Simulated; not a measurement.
# Tl6Co2, r2SCAN with spin-orbit coupling: a self-consistent calculation at fixed positions

Program: an electronic-structure code (development build), plane waves with its own PAW datasets. The cell is a known structure type with other elements put in, then strained and with its atoms displaced. It was generated, and needn't be a real material.

## Input

Lengths are in Å, energies in eV and positions fractional. Keys for the starting density, mixing and convergence are left out.

```yaml
crystal:
  lattice:
    - [3.575831, -0.016927, -0.007189]
    - [1.814647, -5.452552, 0.004005]
    - [0.019073, 0.012767, -9.52477]
  atoms:
    - { symbol: Tl, position: [0.060601, 0.854516, 0.736232] }
    - { symbol: Tl, position: [0.90332, 0.16075, 0.235058] }
    - { symbol: Tl, position: [0.354147, 0.256036, 0.944097] }
    - { symbol: Tl, position: [0.627039, 0.744193, 0.434169] }
    - { symbol: Tl, position: [0.629006, 0.736833, 0.068384] }
    - { symbol: Tl, position: [0.376101, 0.240442, 0.547266] }
    - { symbol: Co, position: [0.766773, 0.44516, 0.745106], spin: 3, spin_axis: [0.002, 0.00134, -1.0] }
    - { symbol: Co, position: [0.245401, 0.565084, 0.259668], spin: 3, spin_axis: [0.002, 0.00134, -1.0] }
kpoints:
  mp_grid: { grid: [5, 4, 2], shift: [0.5, 0.0, 0.5] }
magnetization:
  noncollinear: true
  spin_orbit: true
scf:
  occupations: { method: fermi_dirac }
hamiltonian:
  pseudopotentials: { kind: paw_fr }
  xc: r2scan
basis:
  ecutwfc: 500
```

## Result

- Free energy: -78811.4674 eV per cell, -9851.4334 eV per atom (its zero depends on the PAW datasets)
- Energy extrapolated to zero smearing: -78811.3962 eV per cell
- Valence electrons: 112
- k-points at the start of the run: 40
- Spin: spinor wavefunctions
- Total spin moment of the cell: about (0.0, 0.0, -3.4) μB

Electrons near each atom are the smooth valence density's integral over a sphere (radii in Å: Tl 1.40, Co 1.39). The spheres may overlap, only waves up to 11 Å⁻¹ are summed, and the values aren't ionic charges. The spin moments are the program's own, under a smooth weight round each atom that overlaps its neighbours', so an atom can show some of a neighbour's spin and they needn't add up to the total.

| Atom | Electrons | Spin moment (x, y, z), μB |
|---|---|---|
| Tl 1 | 11.31 | 0.00, 0.00, 0.01 |
| Tl 2 | 11.33 | 0.00, 0.00, 0.01 |
| Tl 3 | 11.33 | 0.00, 0.00, 0.01 |
| Tl 4 | 11.42 | 0.00, 0.00, 0.01 |
| Tl 5 | 11.36 | 0.00, 0.00, 0.01 |
| Tl 6 | 11.37 | 0.00, 0.00, 0.01 |
| Co 7 | 16.16 | 0.00, 0.00, -1.81 |
| Co 8 | 16.37 | 0.00, 0.00, -1.66 |

Long-wave Fourier components of the smooth valence density, as its integral over the cell times exp(-iG·r), in electrons:

| h k l | d, Å | Re | Im |
|---|---|---|---|
| 0 0 1 | 9.525 | -1.70 | -2.18 |
| 0 1 0 | 5.444 | -17.5 | 0.34 |
| 0 0 2 | 4.762 | -20.2 | -2.00 |
| 0 1 -1 | 4.732 | -9.29 | -2.54 |
| 0 1 1 | 4.721 | 9.09 | -0.63 |
| 0 1 -2 | 3.589 | 15.8 | 0.08 |
| 0 1 2 | 3.579 | 15.3 | -5.10 |
| 1 1 0 | 3.407 | -0.41 | -0.90 |
| 1 0 0 | 3.388 | -5.71 | 1.01 |
| 1 1 1 | 3.211 | 10.3 | -3.03 |
| 1 1 -1 | 3.205 | -10.6 | 0.30 |
| 1 0 1 | 3.196 | -10.2 | 3.41 |
| 1 0 -1 | 3.187 | 11.8 | -2.38 |
| 0 0 3 | 3.175 | 2.06 | -2.09 |

This state isn't known to be the ground state.
